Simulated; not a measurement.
# Li2Si4O8, r2SCAN: a self-consistent calculation at fixed positions

Program: an electronic-structure code (development build), plane waves with its own PAW datasets. The cell is a slab in vacuum. It was generated, and needn't be a real material.

## Input

Lengths are in Å, energies in eV and positions fractional. Keys for the starting density, mixing and convergence are left out.

```yaml
crystal:
  lattice:
    - [4.683799, 0.0, 0.0]
    - [2.544078, 4.402344, 0.0]
    - [0.0, 0.0, 24.15646785]
  atoms:
    - { symbol: Li, position: [0.335687, 0.349223, 0.41317388] }
    - { symbol: Li, position: [0.029321, 0.923999, 0.57544734] }
    - { symbol: Si, position: [0.992331, 0.0096, 0.44524668] }
    - { symbol: Si, position: [0.646594, 0.626039, 0.60821937] }
    - { symbol: O, position: [0.349542, 0.930374, 0.38490749] }
    - { symbol: O, position: [0.041417, 0.534643, 0.53277656] }
    - { symbol: O, position: [0.811304, 0.677832, 0.42285093] }
    - { symbol: O, position: [0.479834, 0.299338, 0.58542416] }
    - { symbol: O, position: [0.540965, 0.354077, 0.48528295] }
    - { symbol: O, position: [0.223141, 0.942679, 0.63422214] }
    - { symbol: O, position: [0.715376, 0.34868, 0.35187264] }
    - { symbol: O, position: [0.328464, 0.978935, 0.50916709] }
    - { symbol: Si, position: [0.629043, 0.689688, 0.49163672] }
    - { symbol: Si, position: [0.315931, 0.28738, 0.64812737] }
kpoints:
  mp_grid: { grid: [5, 4, 1], shift: [0.0, 0.5, 0.0] }
magnetization:
  spin_polarized: false
scf:
  occupations: { method: fermi_dirac }
  lower_state_search: "off"
hamiltonian:
  pseudopotentials: { kind: paw }
  xc: r2scan
efield:
  axis: 3
  dipole_correction: true
basis:
  ecutwfc: 500
```

## Result

- Free energy: -7502.6535 eV per cell, -535.9038 eV per atom (its zero depends on the PAW datasets)
- Energy extrapolated to zero smearing: -7502.5556 eV per cell
- Valence electrons: 70
- k-points at the start of the run: 10
- Spin: not polarised

Electrons near each atom are the smooth valence density's integral over a sphere (radii in Å: Li 1.40, Si 1.40, O 0.95). The spheres may overlap, only waves up to 11 Å⁻¹ are summed, and the values aren't ionic charges.

| Atom | Electrons |
|---|---|
| Li 1 | 2.89 |
| Li 2 | 3.58 |
| Si 3 | 2.80 |
| Si 4 | 3.03 |
| O 5 | 5.29 |
| O 6 | 5.50 |
| O 7 | 5.50 |
| O 8 | 5.66 |
| O 9 | 5.54 |
| O 10 | 5.66 |
| O 11 | 5.16 |
| O 12 | 5.85 |
| Si 13 | 5.45 |
| Si 14 | 3.66 |

Long-wave Fourier components of the smooth valence density, as its integral over the cell times exp(-iG·r), in electrons:

| h k l | d, Å | Re | Im |
|---|---|---|---|
| 0 0 1 | 24.157 | -58.3 | 0.83 |
| 0 0 2 | 12.078 | 30.5 | -0.82 |
| 0 0 3 | 8.052 | -3.43 | 0.25 |
| 0 0 4 | 6.039 | -9.87 | -0.14 |
| 0 0 5 | 4.831 | 7.77 | 0.86 |
| 0 1 0 | 4.402 | -0.50 | -2.56 |
| 0 1 1 | 4.331 | 1.24 | 3.69 |
| 0 1 -1 | 4.331 | 0.99 | -1.20 |
| 1 1 0 | 4.213 | 0.20 | -5.75 |
| 1 1 1 | 4.150 | -2.15 | 3.04 |
| 1 1 -1 | 4.150 | 4.79 | 3.52 |
| 0 1 2 | 4.136 | -4.14 | -1.34 |
| 0 1 -2 | 4.136 | -1.30 | 3.87 |
| 1 0 0 | 4.055 | -8.96 | -5.91 |

This state isn't known to be the ground state.
